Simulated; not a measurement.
# Au4Pt6S4, a composed functional: a self-consistent calculation at fixed positions

Program: an electronic-structure code (development build), plane waves with its own PAW datasets. The cell is a known structure type with other elements put in, at an estimated volume. It was generated, and needn't be a real material.

## Input

Lengths are in Å, energies in eV and positions fractional. Keys for the starting density, mixing and convergence are left out.

```yaml
crystal:
  lattice:
    - [-3.958378, 3.958378, 3.958378]
    - [3.958378, -3.958378, 3.958378]
    - [3.958378, 3.958378, -3.958378]
  atoms:
    - { symbol: Au, position: [0.5, 0.0, 0.4864] }
    - { symbol: Au, position: [0.0136, 0.0136, 0.0136] }
    - { symbol: Au, position: [0.0, 0.4864, 0.5] }
    - { symbol: Au, position: [0.4864, 0.5, 0.0] }
    - { symbol: Pt, position: [0.25, 0.5367, 0.2867] }
    - { symbol: Pt, position: [0.75, 0.9633, 0.2133] }
    - { symbol: Pt, position: [0.2867, 0.25, 0.5367] }
    - { symbol: Pt, position: [0.2133, 0.75, 0.9633] }
    - { symbol: Pt, position: [0.5367, 0.2867, 0.25] }
    - { symbol: Pt, position: [0.9633, 0.2133, 0.75] }
    - { symbol: S, position: [0.9484, 0.5, 0.0] }
    - { symbol: S, position: [0.0, 0.9484, 0.5] }
    - { symbol: S, position: [0.5516, 0.5516, 0.5516] }
    - { symbol: S, position: [0.5, 0.0, 0.9484] }
kpoints:
  mp_grid: { grid: [3, 3, 3], shift: [0.0, 0.0, 0.0] }
magnetization:
  spin_polarized: false
scf:
  occupations: { method: fermi_dirac, width: 0.0121 }
  lower_state_search: "off"
hamiltonian:
  pseudopotentials: { kind: paw }
  xc: { exchange: r2scan, correlation: pbesol }
basis:
  ecutwfc: 500
```

## Result

- Free energy: -131644.2802 eV per cell, -9403.1629 eV per atom (its zero depends on the PAW datasets)
- Energy extrapolated to zero smearing: -131644.2786 eV per cell
- Valence electrons: 208
- k-points at the start of the run: 4
- Spin: not polarised

Electrons near each atom are the smooth valence density's integral over a sphere (radii in Å: Au 1.40, Pt 1.40, S 1.32). The spheres may overlap, only waves up to 11 Å⁻¹ are summed, and the values aren't ionic charges.

| Atom | Electrons |
|---|---|
| Au 1 | 17.90 |
| Au 2 | 17.90 |
| Au 3 | 17.90 |
| Au 4 | 17.90 |
| Pt 5 | 17.39 |
| Pt 6 | 17.39 |
| Pt 7 | 17.39 |
| Pt 8 | 17.39 |
| Pt 9 | 17.39 |
| Pt 10 | 17.39 |
| S 11 | 5.95 |
| S 12 | 5.95 |
| S 13 | 5.95 |
| S 14 | 5.95 |

Long-wave Fourier components of the smooth valence density, as its integral over the cell times exp(-iG·r), in electrons:

| h k l | d, Å | Re | Im |
|---|---|---|---|
| 1 0 0 | 5.598 | 0.00 | -22.7 |
| 0 0 1 | 5.598 | 0.00 | -22.7 |
| 0 1 0 | 5.598 | 0.00 | -22.7 |
| 0 1 -1 | 5.598 | 0.00 | 22.7 |
| 1 0 -1 | 5.598 | 0.00 | -22.7 |
| 1 -1 0 | 5.598 | 0.00 | 22.7 |
| 1 1 -1 | 3.958 | 19.0 | 0.00 |
| 1 -1 1 | 3.958 | 19.0 | 0.00 |
| 1 -1 -1 | 3.958 | 19.0 | 0.00 |
| 1 1 0 | 3.232 | 9.52 | 24.0 |
| 0 1 1 | 3.232 | 9.52 | 24.0 |
| 0 1 -2 | 3.232 | 9.52 | 24.0 |
| 0 2 -1 | 3.232 | -9.52 | 24.0 |
| 1 0 1 | 3.232 | 9.52 | 24.0 |

This state isn't known to be the ground state.
